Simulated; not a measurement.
# N8Si6, PBE: a self-consistent calculation at fixed positions

Program: an electronic-structure code (development build), plane waves with its own PAW datasets. The cell is a slab in vacuum. It was generated, and needn't be a real material.

## Input

Lengths are in Å, energies in eV and positions fractional. Keys for the starting density, mixing and convergence are left out.

```yaml
crystal:
  lattice:
    - [7.776527, 0.0, 0.0]
    - [-3.839644, -6.832246, 0.0]
    - [0.0, 0.0, 11.497532]
  atoms:
    - { symbol: "N", position: [0.700478, 0.353357, 0.063588] }
    - { symbol: "N", position: [0.34689, 0.694767, 0.175807] }
    - { symbol: "N", position: [0.05596, 0.349876, 0.066816] }
    - { symbol: "N", position: [0.394945, 0.321713, 0.185676] }
    - { symbol: "N", position: [0.301337, 0.947766, 0.068936] }
    - { symbol: "N", position: [0.992241, 0.667754, 0.182512] }
    - { symbol: "N", position: [0.668916, 0.711796, 0.054044] }
    - { symbol: "N", position: [0.719672, 0.066197, 0.175607] }
    - { symbol: Si, position: [0.786943, 0.191391, 0.076151] }
    - { symbol: Si, position: [0.198312, 0.423076, 0.201681] }
    - { symbol: Si, position: [0.401277, 0.247479, 0.05499] }
    - { symbol: Si, position: [0.267548, 0.857583, 0.176965] }
    - { symbol: Si, position: [0.834244, 0.575038, 0.061936] }
    - { symbol: Si, position: [0.610746, 0.809806, 0.190307] }
kpoints:
  mp_grid: { grid: [3, 3, 1], shift: [0.0, 0.5, 0.0] }
magnetization:
  spin_polarized: false
scf:
  occupations: { method: fermi_dirac }
  lower_state_search: "off"
hamiltonian:
  pseudopotentials: { kind: paw }
  xc: pbe
basis:
  ecutwfc: 420
```

## Result

- Free energy: -6873.3597 eV per cell, -490.9543 eV per atom (its zero depends on the PAW datasets)
- Energy extrapolated to zero smearing: -6873.2104 eV per cell
- Valence electrons: 64
- k-points at the start of the run: 5
- Spin: not polarised

Electrons near each atom are the smooth valence density's integral over a sphere (radii in Å: N 1.02, Si 1.40). The spheres may overlap, only waves up to 11 Å⁻¹ are summed, and the values aren't ionic charges.

| Atom | Electrons |
|---|---|
| N 1 | 5.29 |
| N 2 | 5.13 |
| N 3 | 4.78 |
| N 4 | 4.84 |
| N 5 | 5.12 |
| N 6 | 4.78 |
| N 7 | 4.60 |
| N 8 | 5.28 |
| Si 9 | 5.75 |
| Si 10 | 3.67 |
| Si 11 | 3.97 |
| Si 12 | 5.94 |
| Si 13 | 4.88 |
| Si 14 | 4.19 |

Long-wave Fourier components of the smooth valence density, as its integral over the cell times exp(-iG·r), in electrons:

| h k l | d, Å | Re | Im |
|---|---|---|---|
| 0 0 1 | 11.498 | 40.4 | -39.6 |
| 0 1 0 | 6.832 | -5.18 | 0.18 |
| 1 0 0 | 6.779 | -5.24 | 0.41 |
| 1 -1 0 | 6.738 | -7.58 | -0.04 |
| 0 1 1 | 5.873 | -1.05 | 0.55 |
| 0 1 -1 | 5.873 | -5.83 | -4.66 |
| 1 0 1 | 5.840 | -5.44 | 6.79 |
| 1 0 -1 | 5.840 | -0.20 | -0.47 |
| 1 -1 1 | 5.813 | -2.12 | 2.80 |
| 1 -1 -1 | 5.813 | -7.36 | -8.12 |
| 0 0 2 | 5.749 | 0.87 | -38.6 |
| 0 1 2 | 4.399 | -0.73 | -2.82 |
| 0 1 -2 | 4.399 | -1.31 | -7.13 |
| 1 0 2 | 4.385 | 1.32 | 9.25 |

This state isn't known to be the ground state.
